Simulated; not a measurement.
# Eu2Zn2Ge2, RPBE: a self-consistent calculation at fixed positions

Program: an electronic-structure code (development build), plane waves with its own PAW datasets. The cell is a known structure type with other elements put in, then strained and with its atoms displaced. It was generated, and needn't be a real material.

## Input

Lengths are in Å, energies in eV and positions fractional. Keys for the starting density, mixing and convergence are left out.

```yaml
crystal:
  lattice:
    - [3.963246, 0.061152, -0.058183]
    - [-1.928664, 3.482805, 0.040413]
    - [-0.140768, 0.031627, 10.01476]
  atoms:
    - { symbol: Eu, position: [0.964263, 0.990333, 0.0054] }
    - { symbol: Eu, position: [0.997316, 0.015751, 0.500581] }
    - { symbol: Zn, position: [0.33256, 0.658435, 0.752254] }
    - { symbol: Zn, position: [0.686956, 0.364123, 0.254373] }
    - { symbol: Ge, position: [0.341654, 0.670679, 0.267871] }
    - { symbol: Ge, position: [0.696052, 0.320553, 0.754398] }
kpoints:
  mp_grid: { grid: [5, 5, 2], shift: [0.0, 0.0, 0.5] }
magnetization:
  spin_polarized: false
scf:
  occupations: { method: fermi_dirac }
  lower_state_search: "off"
hamiltonian:
  pseudopotentials: { kind: paw }
  xc: rpbe
basis:
  ecutwfc: 420
```

## Result

- Free energy: -32793.4031 eV per cell, -5465.5672 eV per atom (its zero depends on the PAW datasets)
- Energy extrapolated to zero smearing: -32792.5303 eV per cell
- Valence electrons: 86
- k-points at the start of the run: 25
- Spin: not polarised

Electrons near each atom are the smooth valence density's integral over a sphere (radii in Å: Eu 1.40, Zn 1.40, Ge 1.40). The spheres may overlap, only waves up to 11 Å⁻¹ are summed, and the values aren't ionic charges.

| Atom | Electrons |
|---|---|
| Eu 1 | 14.66 |
| Eu 2 | 14.65 |
| Zn 3 | 11.59 |
| Zn 4 | 11.63 |
| Ge 5 | 13.18 |
| Ge 6 | 13.15 |

Long-wave Fourier components of the smooth valence density, as its integral over the cell times exp(-iG·r), in electrons:

| h k l | d, Å | Re | Im |
|---|---|---|---|
| 0 0 1 | 10.011 | -1.30 | -0.40 |
| 0 0 2 | 5.006 | -17.9 | 3.23 |
| 0 1 0 | 3.512 | 1.14 | 0.10 |
| 1 0 0 | 3.496 | 4.15 | 4.22 |
| 1 -1 0 | 3.406 | 0.64 | 4.72 |
| 0 0 3 | 3.337 | 2.83 | -1.53 |
| 1 0 -1 | 3.324 | 2.51 | 2.21 |
| 0 1 1 | 3.321 | 4.63 | 1.85 |
| 0 1 -1 | 3.307 | -3.53 | -0.50 |
| 1 0 1 | 3.278 | -1.89 | 3.90 |
| 1 -1 -1 | 3.252 | -0.02 | 2.47 |
| 1 -1 1 | 3.197 | 0.64 | -3.23 |
| 1 0 -2 | 2.896 | 32.6 | 2.90 |
| 0 1 2 | 2.885 | 35.6 | -2.98 |

This state isn't known to be the ground state.
